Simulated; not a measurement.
# Ca2H2Cl2, PBE: a self-consistent calculation at fixed positions

Program: an electronic-structure code (development build), plane waves with its own PAW datasets. The cell is strained, with displaced atoms. It was generated, and needn't be a real material.

## Input

Lengths are in Å, energies in eV and positions fractional. Keys for the starting density, mixing and convergence are left out.

```yaml
crystal:
  lattice:
    - [3.929718, -0.065937, -0.055441]
    - [-0.065937, 4.007848, 0.029917]
    - [-0.098775, 0.0533, 7.193173]
  atoms:
    - { symbol: Ca, position: [0.002193, 0.510357, 0.157503] }
    - { symbol: Ca, position: [0.476302, 0.995419, 0.879399] }
    - { symbol: H, position: [0.950808, 0.033109, 0.983134] }
    - { symbol: H, position: [0.523472, 0.420268, 0.014339] }
    - { symbol: Cl, position: [0.983369, 0.532894, 0.721394] }
    - { symbol: Cl, position: [0.432314, 0.952099, 0.30756] }
kpoints:
  mp_grid: { grid: [5, 5, 3], shift: [0.0, 0.5, 0.5] }
magnetization:
  spin_polarized: false
scf:
  occupations: { method: fermi_dirac }
  lower_state_search: "off"
hamiltonian:
  pseudopotentials: { kind: paw }
  xc: pbe
basis:
  ecutwfc: 420
```

## Result

- Free energy: -5832.5538 eV per cell, -972.0923 eV per atom (its zero depends on the PAW datasets)
- Energy extrapolated to zero smearing: -5832.5538 eV per cell
- Valence electrons: 36
- k-points at the start of the run: 38
- Spin: not polarised

Electrons near each atom are the smooth valence density's integral over a sphere (radii in Å: Ca 1.40, H 0.66, Cl 1.28). The spheres may overlap, only waves up to 11 Å⁻¹ are summed, and the values aren't ionic charges.

| Atom | Electrons |
|---|---|
| Ca 1 | 8.45 |
| Ca 2 | 8.53 |
| H 3 | 0.71 |
| H 4 | 0.71 |
| Cl 5 | 6.22 |
| Cl 6 | 6.24 |

Long-wave Fourier components of the smooth valence density, as its integral over the cell times exp(-iG·r), in electrons:

| h k l | d, Å | Re | Im |
|---|---|---|---|
| 0 0 1 | 7.191 | 9.78 | -0.93 |
| 0 1 0 | 4.006 | 0.00 | 2.47 |
| 1 0 0 | 3.927 | 0.45 | -2.18 |
| 0 0 2 | 3.595 | -7.68 | 1.85 |
| 0 1 1 | 3.521 | 1.05 | 0.80 |
| 1 0 -1 | 3.487 | 1.08 | 1.70 |
| 0 1 -1 | 3.479 | 0.01 | -2.62 |
| 1 0 1 | 3.407 | -2.01 | -1.28 |
| 1 -1 0 | 2.852 | -15.7 | -2.41 |
| 1 1 0 | 2.759 | -14.1 | -1.90 |
| 0 1 2 | 2.695 | 2.70 | 11.1 |
| 1 0 -2 | 2.689 | -4.68 | 13.3 |
| 1 -1 -1 | 2.679 | -4.37 | -1.16 |
| 0 1 -2 | 2.657 | 3.20 | -14.7 |

This state isn't known to be the ground state.
